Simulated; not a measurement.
# C5Se8Bi, a composed functional: a self-consistent calculation at fixed positions

Program: an electronic-structure code (development build), plane waves with its own PAW datasets. The cell is a known structure type with other elements put in, then strained and with its atoms displaced. It was generated, and needn't be a real material.

## Input

Lengths are in Å, energies in eV and positions fractional. Keys for the starting density, mixing and convergence are left out.

```yaml
crystal:
  lattice:
    - [0.005188, 3.302546, -0.007745]
    - [9.413583, -1.637682, 0.146959]
    - [2.09551, 0.022306, -8.919749]
  atoms:
    - { symbol: C, position: [0.173977, 0.302761, 0.532712] }
    - { symbol: C, position: [0.895776, 0.680484, 0.465549] }
    - { symbol: C, position: [0.82348, 0.607371, 0.839591] }
    - { symbol: C, position: [0.16255, 0.440859, 0.139285] }
    - { symbol: Se, position: [0.666546, 0.328584, 0.980512] }
    - { symbol: Se, position: [0.339535, 0.65559, 0.007411] }
    - { symbol: Se, position: [0.850129, 0.835401, 0.657326] }
    - { symbol: Se, position: [0.122722, 0.148793, 0.350325] }
    - { symbol: C, position: [0.531174, 0.001473, 0.542807] }
    - { symbol: Se, position: [0.216994, 0.529952, 0.695693] }
    - { symbol: Se, position: [0.685286, 0.451172, 0.337999] }
    - { symbol: Se, position: [0.542993, 0.17109, 0.709728] }
    - { symbol: Se, position: [0.379233, 0.801311, 0.3062] }
    - { symbol: Bi, position: [0.036654, 0.98801, 0.029895] }
kpoints:
  mp_grid: { grid: [6, 2, 2], shift: [0.0, 0.5, 0.5] }
magnetization:
  spin_polarized: false
scf:
  occupations: { method: fermi_dirac }
  lower_state_search: "off"
hamiltonian:
  pseudopotentials: { kind: paw }
  xc: { exchange: r2scan, correlation: pbesol }
basis:
  ecutwfc: 500
```

## Result

- Free energy: -57534.5033 eV per cell, -4109.6074 eV per atom (its zero depends on the PAW datasets)
- Energy extrapolated to zero smearing: -57534.3630 eV per cell
- Valence electrons: 163
- k-points at the start of the run: 12
- Spin: not polarised

Electrons near each atom are the smooth valence density's integral over a sphere (radii in Å: C 1.06, Se 1.40, Bi 1.40). The spheres may overlap, only waves up to 11 Å⁻¹ are summed, and the values aren't ionic charges.

| Atom | Electrons |
|---|---|
| C 1 | 3.12 |
| C 2 | 3.14 |
| C 3 | 3.28 |
| C 4 | 3.22 |
| Se 5 | 14.70 |
| Se 6 | 14.88 |
| Se 7 | 14.84 |
| Se 8 | 14.67 |
| C 9 | 3.15 |
| Se 10 | 14.79 |
| Se 11 | 14.70 |
| Se 12 | 14.77 |
| Se 13 | 14.88 |
| Bi 14 | 12.57 |

Long-wave Fourier components of the smooth valence density, as its integral over the cell times exp(-iG·r), in electrons:

| h k l | d, Å | Re | Im |
|---|---|---|---|
| 0 1 0 | 9.199 | -8.06 | 1.15 |
| 0 0 1 | 8.950 | -2.29 | 2.04 |
| 0 1 1 | 7.235 | -7.35 | -1.10 |
| 0 1 -1 | 5.823 | -7.35 | 2.18 |
| 0 2 0 | 4.600 | -4.85 | -2.36 |
| 0 2 1 | 4.501 | 13.7 | -0.55 |
| 0 0 2 | 4.475 | -4.72 | 2.37 |
| 0 1 2 | 4.413 | 11.4 | -8.99 |
| 0 2 -1 | 3.776 | -7.94 | -0.97 |
| 0 1 -2 | 3.723 | -10.1 | 6.00 |
| 0 2 2 | 3.618 | 3.92 | -3.21 |
| 1 0 0 | 3.252 | -7.22 | -5.99 |
| 1 -1 0 | 3.249 | -1.36 | -4.81 |
| 0 3 1 | 3.112 | 21.6 | 6.15 |

This state isn't known to be the ground state.
